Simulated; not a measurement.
# Si8B2, a composed functional: a self-consistent calculation at fixed positions

Program: an electronic-structure code (development build), plane waves with its own PAW datasets. The cell is a known structure type with other elements put in, at an estimated volume. It was generated, and needn't be a real material.

## Input

Lengths are in Å, energies in eV and positions fractional. Keys for the starting density, mixing and convergence are left out.

```yaml
crystal:
  lattice:
    - [4.065333, 0.0, 0.0]
    - [0.0, 4.065333, 0.0]
    - [0.0, 0.0, 8.507152]
  atoms:
    - { symbol: Si, position: [0.0, 0.0, 0.0] }
    - { symbol: Si, position: [0.5, 0.5, 0.0] }
    - { symbol: Si, position: [0.0, 0.5, 0.481] }
    - { symbol: Si, position: [0.5, 0.0, 0.519] }
    - { symbol: B, position: [0.0, 0.5, 0.169] }
    - { symbol: B, position: [0.5, 0.0, 0.831] }
    - { symbol: Si, position: [0.0, 0.0, 0.304] }
    - { symbol: Si, position: [0.5, 0.5, 0.304] }
    - { symbol: Si, position: [0.5, 0.5, 0.696] }
    - { symbol: Si, position: [0.0, 0.0, 0.696] }
kpoints:
  mp_grid: { grid: [5, 5, 2], shift: [0.5, 0.5, 0.5] }
magnetization:
  spin_polarized: false
scf:
  occupations: { method: fermi_dirac }
  lower_state_search: "off"
hamiltonian:
  pseudopotentials: { kind: paw }
  xc: { exchange: b88, correlation: vwn5 }
basis:
  ecutwfc: 420
```

## Result

- Free energy: -5533.1115 eV per cell, -553.3112 eV per atom (its zero depends on the PAW datasets)
- Energy extrapolated to zero smearing: -5533.0426 eV per cell
- Valence electrons: 38
- k-points at the start of the run: 6
- Spin: not polarised

Electrons near each atom are the smooth valence density's integral over a sphere (radii in Å: Si 1.40, B 1.15). The spheres may overlap, only waves up to 11 Å⁻¹ are summed, and the values aren't ionic charges.

| Atom | Electrons |
|---|---|
| Si 1 | 3.23 |
| Si 2 | 3.23 |
| Si 3 | 3.54 |
| Si 4 | 3.54 |
| B 5 | 2.65 |
| B 6 | 2.65 |
| Si 7 | 3.48 |
| Si 8 | 3.48 |
| Si 9 | 3.48 |
| Si 10 | 3.48 |

Long-wave Fourier components of the smooth valence density, as its integral over the cell times exp(-iG·r), in electrons:

| h k l | d, Å | Re | Im |
|---|---|---|---|
| 0 0 1 | 8.507 | -1.88 | 0.00 |
| 0 0 2 | 4.254 | -0.36 | 0.00 |
| 0 1 1 | 3.668 | 0.00 | 3.55 |
| 0 1 -1 | 3.668 | 0.00 | -3.55 |
| 1 0 1 | 3.668 | 0.00 | -3.55 |
| 1 0 -1 | 3.668 | 0.00 | 3.55 |
| 0 1 2 | 2.939 | 0.00 | 1.81 |
| 0 1 -2 | 2.939 | 0.00 | -1.81 |
| 1 0 2 | 2.939 | 0.00 | -1.81 |
| 1 0 -2 | 2.939 | 0.00 | 1.81 |
| 1 1 0 | 2.875 | 1.26 | 0.00 |
| 1 -1 0 | 2.875 | 1.26 | 0.00 |
| 0 0 3 | 2.836 | 0.71 | 0.00 |
| 1 1 1 | 2.723 | 0.93 | 0.00 |

This state isn't known to be the ground state.
